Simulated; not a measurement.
# Al3Te5, PBE: a self-consistent calculation at fixed positions

Program: an electronic-structure code (development build), plane waves with its own PAW datasets. The system is an isolated atom, molecule or cluster in a periodic box.

## Input

Lengths are in Å, energies in eV and positions fractional. Keys for the starting density, mixing and convergence are left out.

```yaml
crystal:
  lattice:
    - [14.835935, 0.0, 0.0]
    - [0.0, 12.659535, 0.0]
    - [0.0, 0.0, 15.762913]
  atoms:
    - { symbol: Al, position: [0.410468145, 0.505953484, 0.497867953], spin: 0.125 }
    - { symbol: Te, position: [0.312650198, 0.422603554, 0.383144593], spin: 0.125 }
    - { symbol: Te, position: [0.3159542, 0.605788698, 0.607895307], spin: 0.125 }
    - { symbol: Te, position: [0.514366224, 0.638595317, 0.421827827], spin: 0.125 }
    - { symbol: Te, position: [0.498077661, 0.361404683, 0.570361594], spin: 0.125 }
    - { symbol: Al, position: [0.593905669, 0.437790265, 0.688967397], spin: 0.125 }
    - { symbol: Al, position: [0.603490742, 0.547478795, 0.311032603], spin: 0.125 }
    - { symbol: Te, position: [0.687349802, 0.399628491, 0.382214435], spin: 0.125 }
kpoints:
  mp_grid: { grid: [1, 1, 1], shift: [0.0, 0.0, 0.0] }
magnetization:
  spin_polarized: true
scf:
  occupations: { method: gaussian, width: 0.1075 }
hamiltonian:
  pseudopotentials: { kind: paw }
  xc: pbe
basis:
  ecutwfc: 420
```

## Result

- Free energy: -36507.0872 eV per cell, -4563.3859 eV per atom (its zero depends on the PAW datasets)
- Energy extrapolated to zero smearing: -36507.0637 eV per cell
- Valence electrons: 89
- k-points at the start of the run: 1
- Spin: collinear
- Total spin moment of the cell: about 3.0 μB

Electrons near each atom are the smooth valence density's integral over a sphere (radii in Å: Al 1.40, Te 1.40). The spheres may overlap, only waves up to 11 Å⁻¹ are summed, and the values aren't ionic charges. The spin moments are the program's own, from other spheres that don't overlap.

| Atom | Electrons | Spin moment, μB |
|---|---|---|
| Al 1 | 2.27 | -0.02 |
| Te 2 | 13.99 | 0.43 |
| Te 3 | 13.99 | 0.39 |
| Te 4 | 14.16 | 0.09 |
| Te 5 | 14.19 | 0.10 |
| Al 6 | 1.71 | 0.04 |
| Al 7 | 1.93 | -0.06 |
| Te 8 | 14.01 | 0.16 |

Long-wave Fourier components of the smooth valence density, as its integral over the cell times exp(-iG·r), in electrons:

| h k l | d, Å | Re | Im |
|---|---|---|---|
| 0 0 1 | 15.763 | -68.3 | -12.0 |
| 1 0 0 | 14.836 | -56.1 | -11.4 |
| 0 1 0 | 12.659 | -65.9 | -7.00 |
| 1 0 1 | 10.803 | 54.1 | 14.7 |
| 1 0 -1 | 10.803 | 34.8 | 5.57 |
| 0 1 1 | 9.870 | 45.2 | 15.0 |
| 0 1 -1 | 9.870 | 54.6 | -5.42 |
| 1 1 0 | 9.630 | 48.9 | 12.4 |
| 1 -1 0 | 9.630 | 30.5 | 7.22 |
| 1 1 1 | 8.218 | -49.1 | -9.26 |
| 1 1 -1 | 8.218 | -26.1 | -11.9 |
| 1 -1 1 | 8.218 | -25.9 | -15.9 |
| 1 -1 -1 | 8.218 | -22.6 | 2.21 |
| 0 0 2 | 7.881 | 22.5 | 15.9 |

This state isn't known to be the ground state.
